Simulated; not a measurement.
# Sr2F2InZnP2, PBE0: a self-consistent calculation at fixed positions

Program: an electronic-structure code (development build), plane waves with its own PAW datasets. The cell is a crystal's, with a point defect. It was generated, and needn't be a real material.

## Input

Lengths are in Å, energies in eV and positions fractional. Keys for the starting density, mixing and convergence are left out.

```yaml
crystal:
  lattice:
    - [4.241225, -0.002403, -0.000534]
    - [-0.002403, 4.244397, -0.003603]
    - [-0.001193, -0.008054, 9.464261]
  atoms:
    - { symbol: Sr, position: [0.244866, 0.255236, 0.343503] }
    - { symbol: Sr, position: [0.748961, 0.760773, 0.656042] }
    - { symbol: F, position: [0.249937, 0.747757, 0.502718] }
    - { symbol: F, position: [0.744247, 0.244353, 0.497618] }
    - { symbol: In, position: [0.249883, 0.753713, 0.000697] }
    - { symbol: Zn, position: [0.752206, 0.24875, 0.994642] }
    - { symbol: P, position: [0.759805, 0.758217, 0.16131] }
    - { symbol: P, position: [0.237305, 0.250114, 0.834973] }
kpoints:
  mp_grid: { grid: [3, 3, 1], shift: [0, 0, 0] }
magnetization:
  spin_polarized: false
scf:
  occupations: { method: gaussian, width: 0.1036 }
hamiltonian:
  pseudopotentials: { kind: paw }
  xc: pbe0
total_charge: -2
basis:
  ecutwfc: 420
```

## Result

The hybrid ran on the mesh above. Its free energy and density were then corrected to a 4×4×2 mesh, by adding the change that a PBE run showed between the two meshes.

- Free energy: -19131.1169 eV per cell, -2391.3896 eV per atom (its zero depends on the PAW datasets)
- Valence electrons: 71
- k-points at the start of the run: 5
- Spin: not polarised

Electrons near each atom are the smooth valence density's integral over a sphere (radii in Å: Sr 1.40, F 0.96, In 1.40, Zn 1.40, P 1.39). The spheres may overlap, only waves up to 11 Å⁻¹ are summed, and the values aren't ionic charges.

| Atom | Electrons |
|---|---|
| Sr 1 | 8.06 |
| Sr 2 | 8.07 |
| F 3 | 6.77 |
| F 4 | 6.76 |
| In 5 | 11.73 |
| Zn 6 | 11.36 |
| P 7 | 4.62 |
| P 8 | 4.61 |

Long-wave Fourier components of the smooth valence density, as its integral over the cell times exp(-iG·r), in electrons:

| h k l | d, Å | Re | Im |
|---|---|---|---|
| 0 0 1 | 9.464 | 4.82 | 0.39 |
| 0 0 2 | 4.732 | 24.5 | 0.47 |
| 0 1 0 | 4.244 | 0.84 | -0.23 |
| 1 0 0 | 4.241 | 0.54 | 0.21 |
| 0 1 -1 | 3.875 | 4.91 | -0.71 |
| 1 0 -1 | 3.871 | 5.64 | 0.57 |
| 0 1 1 | 3.870 | -4.74 | 0.02 |
| 1 0 1 | 3.870 | -4.76 | 0.29 |
| 0 1 -2 | 3.162 | -13.4 | -0.12 |
| 1 0 -2 | 3.159 | -11.8 | 0.66 |
| 1 0 2 | 3.158 | 11.1 | 1.08 |
| 0 1 2 | 3.157 | 13.7 | -1.22 |
| 0 0 3 | 3.155 | 10.6 | 0.71 |
| 1 -1 0 | 3.002 | -14.3 | 0.85 |

This state isn't known to be the ground state.
